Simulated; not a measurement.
# Cl6Ho2, a composed functional: a self-consistent calculation at fixed positions

Program: an electronic-structure code (development build), plane waves with its own PAW datasets. The cell is a known structure type with other elements put in, then strained and with its atoms displaced. It was generated, and needn't be a real material.

## Input

Lengths are in Å, energies in eV and positions fractional. Keys for the starting density, mixing and convergence are left out.

```yaml
crystal:
  lattice:
    - [3.39319, 6.224679, -0.063768]
    - [3.441915, -6.252918, 0.019418]
    - [2.318109, 0.032469, -6.239736]
  atoms:
    - { symbol: Cl, position: [0.193983, 0.194434, 0.763447] }
    - { symbol: Cl, position: [0.808427, 0.813918, 0.24727] }
    - { symbol: Ho, position: [0.169776, 0.842692, 0.000497] }
    - { symbol: Ho, position: [0.818432, 0.153375, 0.994917] }
    - { symbol: Cl, position: [0.391027, 0.038699, 0.235426] }
    - { symbol: Cl, position: [0.942725, 0.583585, 0.739915] }
    - { symbol: Cl, position: [0.639071, 0.983271, 0.755964] }
    - { symbol: Cl, position: [0.031048, 0.394979, 0.256792] }
kpoints:
  mp_grid: { grid: [3, 3, 3], shift: [0.0, 0.5, 0.0] }
magnetization:
  spin_polarized: false
scf:
  occupations: { method: fermi_dirac }
  lower_state_search: "off"
hamiltonian:
  pseudopotentials: { kind: paw }
  xc: { exchange: slater, correlation: lyp }
basis:
  ecutwfc: 420
```

## Result

- Free energy: -28198.8889 eV per cell, -3524.8611 eV per atom (its zero depends on the PAW datasets)
- Energy extrapolated to zero smearing: -28198.1354 eV per cell
- Valence electrons: 84
- k-points at the start of the run: 14
- Spin: not polarised

Electrons near each atom are the smooth valence density's integral over a sphere (radii in Å: Cl 1.28, Ho 1.40). The spheres may overlap, only waves up to 11 Å⁻¹ are summed, and the values aren't ionic charges.

| Atom | Electrons |
|---|---|
| Cl 1 | 6.15 |
| Cl 2 | 6.14 |
| Ho 3 | 18.84 |
| Ho 4 | 18.98 |
| Cl 5 | 6.18 |
| Cl 6 | 6.09 |
| Cl 7 | 6.23 |
| Cl 8 | 6.09 |

Long-wave Fourier components of the smooth valence density, as the integral over the cell of the density times exp(-iG·r), in electrons:

| h k l | d, Å | Re | Im |
|---|---|---|---|
| 1 -1 0 | 6.238 | -20.4 | -0.15 |
| 0 0 1 | 6.224 | 37.3 | 0.50 |
| 0 1 0 | 5.717 | 26.0 | -1.34 |
| 1 0 0 | 5.660 | 23.1 | 2.29 |
| 1 0 1 | 5.073 | 13.6 | 0.61 |
| 0 1 1 | 5.068 | 23.5 | -0.53 |
| 1 -1 1 | 4.436 | -16.4 | -0.45 |
| 1 -1 -1 | 4.377 | -14.7 | -0.58 |
| 0 1 -1 | 3.679 | 16.0 | -0.02 |
| 1 0 -1 | 3.647 | 13.8 | -0.42 |
| 1 -2 0 | 3.506 | -28.9 | -0.43 |
| 2 -1 0 | 3.466 | -31.2 | -1.98 |
| 1 1 1 | 3.369 | 26.5 | 1.84 |
| 2 -1 1 | 3.330 | -5.99 | -2.31 |

This state isn't known to be the ground state. Spin polarisation was switched off, and a magnetic state may lie much lower.
